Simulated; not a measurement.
# Hf2Mg4, PBE: a self-consistent calculation at fixed positions

Program: an electronic-structure code (development build), plane waves with its own PAW datasets. The cell is a known structure type with other elements put in, at an estimated volume. It was generated, and needn't be a real material.

## Input

Lengths are in Å, energies in eV and positions fractional. Keys for the starting density, mixing and convergence are left out.

```yaml
crystal:
  lattice:
    - [0.0, 3.742914, 3.742914]
    - [3.742914, 0.0, 3.742914]
    - [3.742914, 3.742914, 0.0]
  atoms:
    - { symbol: Hf, position: [0.0, 0.0, 0.0] }
    - { symbol: Hf, position: [0.25, 0.25, 0.25] }
    - { symbol: Mg, position: [0.625, 0.625, 0.625] }
    - { symbol: Mg, position: [0.125, 0.625, 0.625] }
    - { symbol: Mg, position: [0.625, 0.625, 0.125] }
    - { symbol: Mg, position: [0.625, 0.125, 0.625] }
kpoints:
  mp_grid: { grid: [4, 4, 4], shift: [0.0, 0.0, 0.0] }
magnetization:
  spin_polarized: false
scf:
  occupations: { method: fermi_dirac }
  lower_state_search: "off"
hamiltonian:
  pseudopotentials: { kind: paw }
  xc: pbe
basis:
  ecutwfc: 420
```

## Result

- Free energy: -39135.3071 eV per cell, -6522.5512 eV per atom (its zero depends on the PAW datasets)
- Energy extrapolated to zero smearing: -39135.1726 eV per cell
- Valence electrons: 92
- k-points at the start of the run: 8
- Spin: not polarised

Electrons near each atom are the smooth valence density's integral over a sphere (radii in Å: Hf 1.40, Mg 1.40). The spheres may overlap, only waves up to 11 Å⁻¹ are summed, and the values aren't ionic charges.

| Atom | Electrons |
|---|---|
| Hf 1 | 24.01 |
| Hf 2 | 24.01 |
| Mg 3 | 9.42 |
| Mg 4 | 9.42 |
| Mg 5 | 9.42 |
| Mg 6 | 9.42 |

Long-wave Fourier components of the smooth valence density, as its integral over the cell times exp(-iG·r), in electrons:

| h k l | d, Å | Re | Im |
|---|---|---|---|
| 0 0 1 | 4.322 | 9.36 | -9.36 |
| 0 1 0 | 4.322 | 9.36 | -9.36 |
| 1 0 0 | 4.322 | 9.36 | -9.36 |
| 1 1 1 | 4.322 | 9.36 | 9.36 |
| 0 1 -1 | 2.647 | 31.6 | 0.00 |
| 1 0 -1 | 2.647 | 31.6 | 0.00 |
| 1 1 2 | 2.647 | 31.6 | 0.00 |
| 1 2 1 | 2.647 | 31.6 | 0.00 |
| 1 -1 0 | 2.647 | 31.6 | 0.00 |
| 2 1 1 | 2.647 | 31.6 | 0.00 |
| 0 1 2 | 2.257 | 22.5 | 22.5 |
| 0 2 1 | 2.257 | 22.5 | 22.5 |
| 1 0 2 | 2.257 | 22.5 | 22.5 |
| 1 1 -1 | 2.257 | 22.5 | -22.5 |

This state isn't known to be the ground state.
